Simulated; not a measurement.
# O2Si4N4, r2SCAN: a self-consistent calculation at fixed positions

Program: an electronic-structure code (development build), plane waves with its own PAW datasets. The cell is strained, with displaced atoms. It was generated, and needn't be a real material.

## Input

Lengths are in Å, energies in eV and positions fractional. Keys for the starting density, mixing and convergence are left out.

```yaml
crystal:
  lattice:
    - [4.408528, 2.516642, 0.026853]
    - [4.542747, -2.733468, 0.011847]
    - [-0.021153, -0.01325, -4.715651]
  atoms:
    - { symbol: O, position: [0.223479, 0.801015, 0.773309] }
    - { symbol: O, position: [0.77445, 0.209267, 0.261114] }
    - { symbol: Si, position: [0.317723, 0.992314, 0.736161] }
    - { symbol: Si, position: [0.678449, 0.969535, 0.163388] }
    - { symbol: Si, position: [0.970148, 0.679796, 0.724281] }
    - { symbol: Si, position: [0.04118, 0.311359, 0.26112] }
    - { symbol: "N", position: [0.363278, 0.097953, 0.340661] }
    - { symbol: "N", position: [0.665491, 0.902983, 0.854527] }
    - { symbol: "N", position: [0.935632, 0.66259, 0.372553] }
    - { symbol: "N", position: [0.114274, 0.372375, 0.851823] }
kpoints:
  mp_grid: { grid: [4, 4, 4], shift: [0.0, 0.0, 0.0] }
magnetization:
  spin_polarized: false
scf:
  occupations: { method: fermi_dirac }
  lower_state_search: "off"
hamiltonian:
  pseudopotentials: { kind: paw }
  xc: r2scan
basis:
  ecutwfc: 500
```

## Result

- Free energy: -5238.2177 eV per cell, -523.8218 eV per atom (its zero depends on the PAW datasets)
- Energy extrapolated to zero smearing: -5238.2177 eV per cell
- Valence electrons: 48
- k-points at the start of the run: 36
- Spin: not polarised

Electrons near each atom are the smooth valence density's integral over a sphere (radii in Å: O 0.95, Si 1.40, N 1.02). The spheres may overlap, only waves up to 11 Å⁻¹ are summed, and the values aren't ionic charges.

| Atom | Electrons |
|---|---|
| O 1 | 6.21 |
| O 2 | 5.96 |
| Si 3 | 7.20 |
| Si 4 | 7.03 |
| Si 5 | 7.24 |
| Si 6 | 6.08 |
| N 7 | 5.53 |
| N 8 | 5.80 |
| N 9 | 5.39 |
| N 10 | 5.34 |

Long-wave Fourier components of the smooth valence density, as the integral over the cell of the density times exp(-iG·r), in electrons:

| h k l | d, Å | Re | Im |
|---|---|---|---|
| 0 0 1 | 4.715 | 0.69 | 0.31 |
| 0 1 0 | 4.626 | 7.27 | 0.87 |
| 1 1 0 | 4.471 | -9.98 | 2.50 |
| 1 0 0 | 4.429 | 6.06 | -0.86 |
| 0 1 1 | 3.303 | -9.37 | -0.88 |
| 0 1 -1 | 3.301 | 10.9 | 0.08 |
| 1 1 -1 | 3.259 | -1.08 | 0.39 |
| 1 0 -1 | 3.244 | -9.61 | 0.27 |
| 1 1 1 | 3.230 | 1.00 | -0.35 |
| 1 0 1 | 3.213 | 7.60 | 1.07 |
| 1 2 0 | 2.649 | -2.20 | -0.60 |
| 1 -1 0 | 2.623 | -8.75 | -0.22 |
| 2 1 0 | 2.538 | -5.03 | 1.92 |
| 0 0 2 | 2.358 | -11.6 | 12.3 |

This state isn't known to be the ground state.
